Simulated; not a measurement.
# Fe4Li4P2As2, PBE: a self-consistent calculation at fixed positions

Program: an electronic-structure code (development build), plane waves with its own PAW datasets. The cell is a stack of two films. It was generated, and needn't be a real material.

## Input

Lengths are in Å, energies in eV and positions fractional. Keys for the starting density, mixing and convergence are left out.

```yaml
crystal:
  lattice:
    - [3.706211, -0.041295, -0.003863]
    - [0.068309, -6.248928, -0.049406]
    - [-0.007749, 0.059912, 7.624318]
  atoms:
    - { symbol: Fe, position: [0.992012, 0.271402, 0.355542] }
    - { symbol: Fe, position: [0.543268, 0.301691, 0.114147] }
    - { symbol: Li, position: [0.53199, 0.054253, 0.337764] }
    - { symbol: Li, position: [0.065697, 0.536376, 0.125511] }
    - { symbol: P, position: [0.515546, 0.542666, 0.361544] }
    - { symbol: P, position: [0.013989, 0.063476, 0.117254] }
    - { symbol: As, position: [0.827543, 0.96828, 0.612232] }
    - { symbol: As, position: [0.32748, 0.480121, 0.84693] }
    - { symbol: Fe, position: [0.338746, 0.722359, 0.616538] }
    - { symbol: Fe, position: [0.844323, 0.743534, 0.847675] }
    - { symbol: Li, position: [0.82227, 0.400134, 0.607112] }
    - { symbol: Li, position: [0.311512, 0.07106, 0.886945] }
kpoints:
  mp_grid: { grid: [5, 3, 3], shift: [0.5, 0.0, 0.5] }
magnetization:
  spin_polarized: false
scf:
  occupations: { method: fermi_dirac }
  lower_state_search: "off"
hamiltonian:
  pseudopotentials: { kind: paw }
  xc: pbe
basis:
  ecutwfc: 420
```

## Result

- Free energy: -29963.9622 eV per cell, -2496.9969 eV per atom (its zero depends on the PAW datasets)
- Energy extrapolated to zero smearing: -29963.7319 eV per cell
- Valence electrons: 116
- k-points at the start of the run: 23
- Spin: not polarised

Electrons near each atom are the smooth valence density's integral over a sphere (radii in Å: Fe 1.40, Li 1.40, P 1.39, As 1.40). The spheres may overlap, only waves up to 11 Å⁻¹ are summed, and the values aren't ionic charges.

| Atom | Electrons |
|---|---|
| Fe 1 | 15.92 |
| Fe 2 | 15.99 |
| Li 3 | 3.36 |
| Li 4 | 3.30 |
| P 5 | 4.58 |
| P 6 | 4.74 |
| As 7 | 14.23 |
| As 8 | 14.31 |
| Fe 9 | 15.94 |
| Fe 10 | 15.74 |
| Li 11 | 3.23 |
| Li 12 | 3.23 |

Long-wave Fourier components of the smooth valence density, as its integral over the cell times exp(-iG·r), in electrons:

| h k l | d, Å | Re | Im |
|---|---|---|---|
| 0 0 1 | 7.624 | -2.25 | 14.1 |
| 0 1 0 | 6.247 | -9.97 | -1.78 |
| 0 1 -1 | 4.870 | 26.9 | -7.34 |
| 0 1 1 | 4.795 | -51.8 | -6.55 |
| 0 0 2 | 3.812 | -6.88 | -1.76 |
| 1 0 0 | 3.705 | 0.85 | 3.35 |
| 1 0 -1 | 3.335 | -13.0 | -0.23 |
| 1 0 1 | 3.330 | -7.40 | -1.98 |
| 0 1 -2 | 3.277 | 1.29 | 12.5 |
| 0 1 2 | 3.231 | 8.13 | -14.1 |
| 1 1 0 | 3.218 | 12.8 | 16.9 |
| 1 -1 0 | 3.157 | 10.1 | 15.4 |
| 0 2 0 | 3.124 | -15.8 | 7.67 |
| 1 1 -1 | 2.975 | 6.52 | 19.5 |

This state isn't known to be the ground state.
